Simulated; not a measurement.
# AuLu3O6, a composed functional: a self-consistent calculation at fixed positions

Program: an electronic-structure code (development build), plane waves with its own PAW datasets. The cell is a known structure type with other elements put in, at an estimated volume. It was generated, and needn't be a real material.

## Input

Lengths are in Å, energies in eV and positions fractional. Keys for the starting density, mixing and convergence are left out.

```yaml
crystal:
  lattice:
    - [3.529493, 0.0, 0.0]
    - [-0.084919, 5.352304, 0.0]
    - [-1.510553, -0.12252, 6.564768]
  atoms:
    - { symbol: Au, position: [0.0, 0.0, 0.0] }
    - { symbol: Lu, position: [0.388, 0.478, 0.2379] }
    - { symbol: Lu, position: [0.612, 0.522, 0.7621] }
    - { symbol: O, position: [0.162, 0.303, 0.885] }
    - { symbol: O, position: [0.838, 0.697, 0.115] }
    - { symbol: O, position: [0.484, 0.741, 0.478] }
    - { symbol: O, position: [0.516, 0.259, 0.522] }
    - { symbol: O, position: [0.13, 0.797, 0.793] }
    - { symbol: O, position: [0.87, 0.203, 0.207] }
    - { symbol: Lu, position: [0.0, 0.0, 0.5] }
kpoints:
  mp_grid: { grid: [5, 4, 3], shift: [0.0, 0.5, 0.0] }
magnetization:
  spin_polarized: false
scf:
  occupations: { method: fermi_dirac }
  lower_state_search: "off"
hamiltonian:
  pseudopotentials: { kind: paw }
  xc: { exchange: { rpbe: 0.34, rpw86: 0.66 }, correlation: pbe }
basis:
  ecutwfc: 420
```

## Result

- Free energy: -60997.7794 eV per cell, -6099.7779 eV per atom (its zero depends on the PAW datasets)
- Energy extrapolated to zero smearing: -60997.7794 eV per cell
- Valence electrons: 130
- k-points at the start of the run: 30
- Spin: not polarised

Electrons near each atom are the smooth valence density's integral over a sphere (radii in Å: Au 1.40, Lu 1.40, O 0.95). The spheres may overlap, only waves up to 11 Å⁻¹ are summed, and the values aren't ionic charges.

| Atom | Electrons |
|---|---|
| Au 1 | 18.69 |
| Lu 2 | 23.17 |
| Lu 3 | 23.17 |
| O 4 | 5.76 |
| O 5 | 5.76 |
| O 6 | 5.81 |
| O 7 | 5.81 |
| O 8 | 5.83 |
| O 9 | 5.83 |
| Lu 10 | 23.09 |

Long-wave Fourier components of the smooth valence density, as its integral over the cell times exp(-iG·r), in electrons:

| h k l | d, Å | Re | Im |
|---|---|---|---|
| 0 0 1 | 6.565 | -2.05 | 0.00 |
| 0 1 0 | 5.351 | -6.29 | 0.00 |
| 0 1 -1 | 4.186 | -2.67 | 0.00 |
| 0 1 1 | 4.111 | -17.0 | 0.00 |
| 1 0 0 | 3.439 | 4.88 | 0.00 |
| 1 0 -1 | 3.373 | 19.0 | 0.00 |
| 0 0 2 | 3.282 | -2.97 | 0.00 |
| 1 -1 0 | 2.919 | 57.6 | 0.00 |
| 1 1 0 | 2.868 | 50.8 | 0.00 |
| 1 -1 -1 | 2.866 | -22.3 | 0.00 |
| 1 1 -1 | 2.841 | -30.9 | 0.00 |
| 0 1 -2 | 2.821 | 56.3 | 0.00 |
| 1 0 1 | 2.799 | -4.64 | 0.00 |
| 0 1 2 | 2.775 | 57.2 | 0.00 |

This state isn't known to be the ground state.
